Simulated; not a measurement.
# SrSb2O6, a composed functional: a self-consistent calculation at fixed positions

Program: an electronic-structure code (development build), plane waves with its own PAW datasets. The cell is disordered. It was generated, and needn't be a real material.

## Input

Lengths are in Å, energies in eV and positions fractional. Keys for the starting density, mixing and convergence are left out.

```yaml
crystal:
  lattice:
    - [5.214407, -0.380886, 0.45821]
    - [-0.212723, 4.982487, 0.406609]
    - [0.059658, -0.821401, 5.372533]
  atoms:
    - { symbol: Sr, position: [0.096007, 0.61969, 0.689966] }
    - { symbol: Sb, position: [0.390031, 0.382761, 0.155751] }
    - { symbol: Sb, position: [0.875315, 0.125489, 0.057061] }
    - { symbol: O, position: [0.692437, 0.320339, 0.453789] }
    - { symbol: O, position: [0.017311, 0.094635, 0.465086] }
    - { symbol: O, position: [0.153832, 0.782207, 0.195] }
    - { symbol: O, position: [0.446449, 0.927808, 0.978562] }
    - { symbol: O, position: [0.500812, 0.946615, 0.324369] }
    - { symbol: O, position: [0.623882, 0.759349, 0.576193] }
kpoints:
  mp_grid: { grid: [4, 4, 4], shift: [0.0, 0.5, 0.0] }
magnetization:
  spin_polarized: false
scf:
  occupations: { method: gaussian, width: 0.0161 }
  lower_state_search: "off"
hamiltonian:
  pseudopotentials: { kind: paw }
  xc: { exchange: { pbe: 0.35, slater: 0.65 }, correlation: pbe }
basis:
  ecutwfc: 420
```

## Result

- Free energy: -19461.3941 eV per cell, -2162.3771 eV per atom (its zero depends on the PAW datasets)
- Energy extrapolated to zero smearing: -19461.3935 eV per cell
- Valence electrons: 76
- k-points at the start of the run: 32
- Spin: not polarised

Electrons near each atom are the smooth valence density's integral over a sphere (radii in Å: Sr 1.40, Sb 1.40, O 0.95). The spheres may overlap, only waves up to 11 Å⁻¹ are summed, and the values aren't ionic charges.

| Atom | Electrons |
|---|---|
| Sr 1 | 7.98 |
| Sb 2 | 12.84 |
| Sb 3 | 12.86 |
| O 4 | 5.28 |
| O 5 | 5.31 |
| O 6 | 5.34 |
| O 7 | 5.34 |
| O 8 | 5.28 |
| O 9 | 5.24 |

Long-wave Fourier components of the smooth valence density, as its integral over the cell times exp(-iG·r), in electrons:

| h k l | d, Å | Re | Im |
|---|---|---|---|
| 0 0 1 | 5.394 | 4.79 | -17.0 |
| 1 0 0 | 5.191 | -2.55 | -1.19 |
| 0 1 0 | 4.966 | 7.82 | -4.64 |
| 1 0 1 | 3.946 | -4.68 | 1.83 |
| 1 -1 0 | 3.784 | -4.08 | 10.0 |
| 0 1 -1 | 3.767 | 14.9 | -1.91 |
| 1 0 -1 | 3.564 | 2.93 | -12.4 |
| 0 1 1 | 3.549 | -5.70 | -10.6 |
| 1 1 0 | 3.421 | 11.3 | 5.12 |
| 1 -1 1 | 3.288 | -0.56 | 0.73 |
| 1 -1 -1 | 2.937 | -0.01 | 9.38 |
| 1 1 1 | 2.923 | 9.17 | -1.89 |
| 1 1 -1 | 2.856 | 0.36 | 15.4 |
| 0 0 2 | 2.697 | 7.93 | -13.2 |

This state isn't known to be the ground state.
